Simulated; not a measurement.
# O10Sr2CsTa3, a composed functional: a self-consistent calculation at fixed positions

Program: an electronic-structure code (development build), plane waves with its own PAW datasets. The cell is strained, with displaced atoms. It was generated, and needn't be a real material.

## Input

Lengths are in Å, energies in eV and positions fractional. Keys for the starting density, mixing and convergence are left out.

```yaml
crystal:
  lattice:
    - [4.03413537, -0.0295523, 0.01862897]
    - [-0.0295523, 3.96232305, -0.02126404]
    - [0.07422873, -0.08472839, 15.99790603]
  atoms:
    - { symbol: O, position: [0.01029784, 0.48907052, 0.25374778] }
    - { symbol: O, position: [0.50142593, 0.99055, 0.25967855] }
    - { symbol: O, position: [0.00881872, 0.50535293, 0.75029762] }
    - { symbol: O, position: [0.49223981, 0.0072678, 0.74701711] }
    - { symbol: Sr, position: [0.48448264, 0.50453441, 0.14534988] }
    - { symbol: Sr, position: [0.48779293, 0.50681904, 0.85527756] }
    - { symbol: O, position: [0.00396969, 0.99279453, 0.39518385] }
    - { symbol: O, position: [0.99179205, 0.97849394, 0.59990687] }
    - { symbol: Cs, position: [0.52273006, 0.47910602, 0.50124672] }
    - { symbol: Ta, position: [0.97682246, 0.00985375, 0.28213223] }
    - { symbol: Ta, position: [0.99035643, 0.00273329, 0.71263941] }
    - { symbol: O, position: [0.99261272, 0.9701114, 0.12034983] }
    - { symbol: O, position: [0.00729029, 0.99953541, 0.86890454] }
    - { symbol: O, position: [0.00541835, 0.51493122, 0.99532201] }
    - { symbol: O, position: [0.49829594, 0.99434243, 0.00011008] }
    - { symbol: Ta, position: [0.00217433, 0.01924932, 0.99044977] }
kpoints:
  mp_grid: { grid: [5, 5, 2], shift: [0.5, 0.5, 0.0] }
magnetization:
  spin_polarized: false
scf:
  occupations: { method: gaussian, width: 0.0374 }
  lower_state_search: "off"
hamiltonian:
  pseudopotentials: { kind: paw }
  xc: { exchange: r2scan, correlation: pbesol }
basis:
  ecutwfc: 500
```

## Result

- Free energy: -48413.2421 eV per cell, -3025.8276 eV per atom (its zero depends on the PAW datasets)
- Energy extrapolated to zero smearing: -48413.2421 eV per cell
- Valence electrons: 128
- k-points at the start of the run: 26
- Spin: not polarised

Electrons near each atom are the smooth valence density's integral over a sphere (radii in Å: O 0.95, Sr 1.40, Cs 1.40, Ta 1.40). The spheres may overlap, only waves up to 11 Å⁻¹ are summed, and the values aren't ionic charges.

| Atom | Electrons |
|---|---|
| O 1 | 5.82 |
| O 2 | 5.80 |
| O 3 | 5.78 |
| O 4 | 5.76 |
| Sr 5 | 7.98 |
| Sr 6 | 8.01 |
| O 7 | 5.73 |
| O 8 | 5.74 |
| Cs 9 | 6.69 |
| Ta 10 | 11.71 |
| Ta 11 | 11.53 |
| O 12 | 5.70 |
| O 13 | 5.77 |
| O 14 | 5.84 |
| O 15 | 5.80 |
| Ta 16 | 11.71 |

Long-wave Fourier components of the smooth valence density, as the integral over the cell of the density times exp(-iG·r), in electrons:

| h k l | d, Å | Re | Im |
|---|---|---|---|
| 0 0 1 | 15.997 | 20.5 | 0.98 |
| 0 0 2 | 7.998 | -14.6 | 1.82 |
| 0 0 3 | 5.332 | 10.8 | 2.26 |
| 1 0 0 | 4.034 | 29.0 | 0.26 |
| 0 0 4 | 3.999 | 24.4 | -0.17 |
| 0 1 0 | 3.962 | 28.7 | 0.69 |
| 1 0 1 | 3.920 | 2.06 | -1.38 |
| 1 0 -1 | 3.903 | 0.14 | -2.76 |
| 0 1 -1 | 3.855 | 0.34 | 0.26 |
| 0 1 1 | 3.836 | 0.37 | 1.00 |
| 1 0 2 | 3.615 | -4.09 | 0.63 |
| 1 0 -2 | 3.588 | -5.13 | -0.76 |
| 0 1 -2 | 3.565 | -6.04 | -0.46 |
| 0 1 2 | 3.535 | -3.08 | 0.67 |

This state isn't known to be the ground state.
